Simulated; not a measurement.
# ZrCaSi2Se7, BLYP: a self-consistent calculation at fixed positions

Program: an electronic-structure code (development build), plane waves with its own PAW datasets. The cell is a slab in vacuum. It was generated, and needn't be a real material.

## Input

Lengths are in Å, energies in eV and positions fractional. Keys for the starting density, mixing and convergence are left out.

```yaml
crystal:
  lattice:
    - [7.12712, 0.0, 0.0]
    - [0.705448, -6.010499, 0.0]
    - [0.0, 0.0, 15.15964]
  atoms:
    - { symbol: Zr, position: [0.086516, 0.640408, 0.421561] }
    - { symbol: Ca, position: [0.533368, 0.612214, 0.254701] }
    - { symbol: Si, position: [0.056232, 0.167438, 0.228714] }
    - { symbol: Si, position: [0.785462, 0.886119, 0.021371] }
    - { symbol: Se, position: [0.850146, 0.046798, 0.136323] }
    - { symbol: Se, position: [0.218203, 0.888402, 0.284342] }
    - { symbol: Se, position: [0.391591, 0.35893, 0.403827] }
    - { symbol: Se, position: [0.240695, 0.289856, 0.119368] }
    - { symbol: Se, position: [0.711589, 0.937901, 0.416135] }
    - { symbol: Se, position: [0.939628, 0.415467, 0.289428] }
    - { symbol: Se, position: [0.573465, 0.730593, 0.05941] }
kpoints:
  mp_grid: { grid: [3, 3, 1], shift: [0.0, 0.5, 0.0] }
magnetization:
  spin_polarized: false
scf:
  occupations: { method: gaussian, width: 0.0515 }
  lower_state_search: "off"
hamiltonian:
  pseudopotentials: { kind: paw }
  xc: blyp
basis:
  ecutwfc: 420
```

## Result

- Free energy: -45659.3887 eV per cell, -4150.8535 eV per atom (its zero depends on the PAW datasets)
- Energy extrapolated to zero smearing: -45659.3787 eV per cell
- Valence electrons: 142
- k-points at the start of the run: 5
- Spin: not polarised

Electrons near each atom are the smooth valence density's integral over a sphere (radii in Å: Zr 1.40, Ca 1.40, Si 1.40, Se 1.40). The spheres may overlap, only waves up to 11 Å⁻¹ are summed, and the values aren't ionic charges.

| Atom | Electrons |
|---|---|
| Zr 1 | 9.79 |
| Ca 2 | 8.38 |
| Si 3 | 4.78 |
| Si 4 | 3.94 |
| Se 5 | 15.34 |
| Se 6 | 15.29 |
| Se 7 | 14.93 |
| Se 8 | 14.91 |
| Se 9 | 14.73 |
| Se 10 | 15.51 |
| Se 11 | 15.27 |

Long-wave Fourier components of the smooth valence density, as its integral over the cell times exp(-iG·r), in electrons:

| h k l | d, Å | Re | Im |
|---|---|---|---|
| 0 0 1 | 15.160 | -3.44 | -95.1 |
| 0 0 2 | 7.580 | -7.04 | 8.15 |
| 1 0 0 | 7.079 | 1.55 | -1.66 |
| 1 0 1 | 6.414 | -10.3 | -1.68 |
| 1 0 -1 | 6.414 | 3.44 | 15.8 |
| 0 1 0 | 6.011 | 2.53 | 4.52 |
| 0 1 1 | 5.587 | 6.50 | -0.51 |
| 0 1 -1 | 5.587 | 11.1 | -0.24 |
| 1 0 2 | 5.173 | -14.4 | 11.7 |
| 1 0 -2 | 5.173 | -25.1 | 13.5 |
| 0 0 3 | 5.053 | 8.25 | -36.8 |
| 1 1 0 | 4.870 | -10.3 | 5.74 |
| 0 1 2 | 4.710 | -4.82 | -3.85 |
| 0 1 -2 | 4.710 | 12.9 | 20.8 |

This state isn't known to be the ground state.
